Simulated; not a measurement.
# GeSrP2O8, PBE: a self-consistent calculation at fixed positions

Program: an electronic-structure code (development build), plane waves with its own PAW datasets. The cell is strained, with displaced atoms. It was generated, and needn't be a real material.

## Input

Lengths are in Å, energies in eV and positions fractional. Keys for the starting density, mixing and convergence are left out.

```yaml
crystal:
  lattice:
    - [4.159562, 2.621532, -0.022663]
    - [4.191742, -2.671456, 0.098914]
    - [0.482189, 0.172575, -7.259305]
  atoms:
    - { symbol: Ge, position: [0.000562, 0.012603, 0.999409] }
    - { symbol: Sr, position: [0.003636, 0.992354, 0.50116] }
    - { symbol: P, position: [0.361725, 0.36487, 0.799857] }
    - { symbol: P, position: [0.635717, 0.631985, 0.208525] }
    - { symbol: O, position: [0.220013, 0.238616, 0.944609] }
    - { symbol: O, position: [0.772059, 0.754889, 0.042088] }
    - { symbol: O, position: [0.301587, 0.304447, 0.615612] }
    - { symbol: O, position: [0.697222, 0.676669, 0.399811] }
    - { symbol: O, position: [0.732999, 0.23517, 0.814199] }
    - { symbol: O, position: [0.764472, 0.252858, 0.200736] }
    - { symbol: O, position: [0.27336, 0.76759, 0.178735] }
    - { symbol: O, position: [0.239594, 0.720469, 0.814847] }
kpoints:
  mp_grid: { grid: [4, 4, 3], shift: [0.5, 0.5, 0.5] }
magnetization:
  spin_polarized: false
scf:
  occupations: { method: fermi_dirac }
  lower_state_search: "off"
hamiltonian:
  pseudopotentials: { kind: paw }
  xc: pbe
basis:
  ecutwfc: 420
```

## Result

- Free energy: -13896.9487 eV per cell, -1158.0791 eV per atom (its zero depends on the PAW datasets)
- Energy extrapolated to zero smearing: -13896.9487 eV per cell
- Valence electrons: 82
- k-points at the start of the run: 24
- Spin: not polarised

Electrons near each atom are the smooth valence density's integral over a sphere (radii in Å: Ge 1.40, Sr 1.40, P 1.39, O 0.95). The spheres may overlap, only waves up to 11 Å⁻¹ are summed, and the values aren't ionic charges.

| Atom | Electrons |
|---|---|
| Ge 1 | 13.95 |
| Sr 2 | 7.94 |
| P 3 | 9.53 |
| P 4 | 8.59 |
| O 5 | 5.99 |
| O 6 | 5.84 |
| O 7 | 5.95 |
| O 8 | 5.89 |
| O 9 | 5.82 |
| O 10 | 5.79 |
| O 11 | 5.83 |
| O 12 | 5.87 |

Long-wave Fourier components of the smooth valence density, as its integral over the cell times exp(-iG·r), in electrons:

| h k l | d, Å | Re | Im |
|---|---|---|---|
| 0 0 1 | 7.258 | 17.4 | 0.87 |
| 0 1 0 | 4.496 | 10.4 | -0.94 |
| 1 0 0 | 4.436 | 11.9 | -0.19 |
| 1 1 0 | 4.169 | 18.7 | -1.26 |
| 1 0 1 | 3.909 | 20.6 | -0.57 |
| 0 1 -1 | 3.837 | -4.61 | -0.06 |
| 0 1 1 | 3.807 | 19.4 | -0.95 |
| 1 1 1 | 3.708 | -2.96 | -1.62 |
| 1 0 -1 | 3.672 | -4.66 | -0.93 |
| 0 0 2 | 3.629 | 8.53 | 1.07 |
| 1 1 -1 | 3.528 | 19.2 | 0.47 |
| 1 0 2 | 2.910 | 13.0 | 0.54 |
| 0 1 -2 | 2.836 | 15.5 | 2.40 |
| 1 1 2 | 2.819 | -3.59 | -1.40 |

This state isn't known to be the ground state.
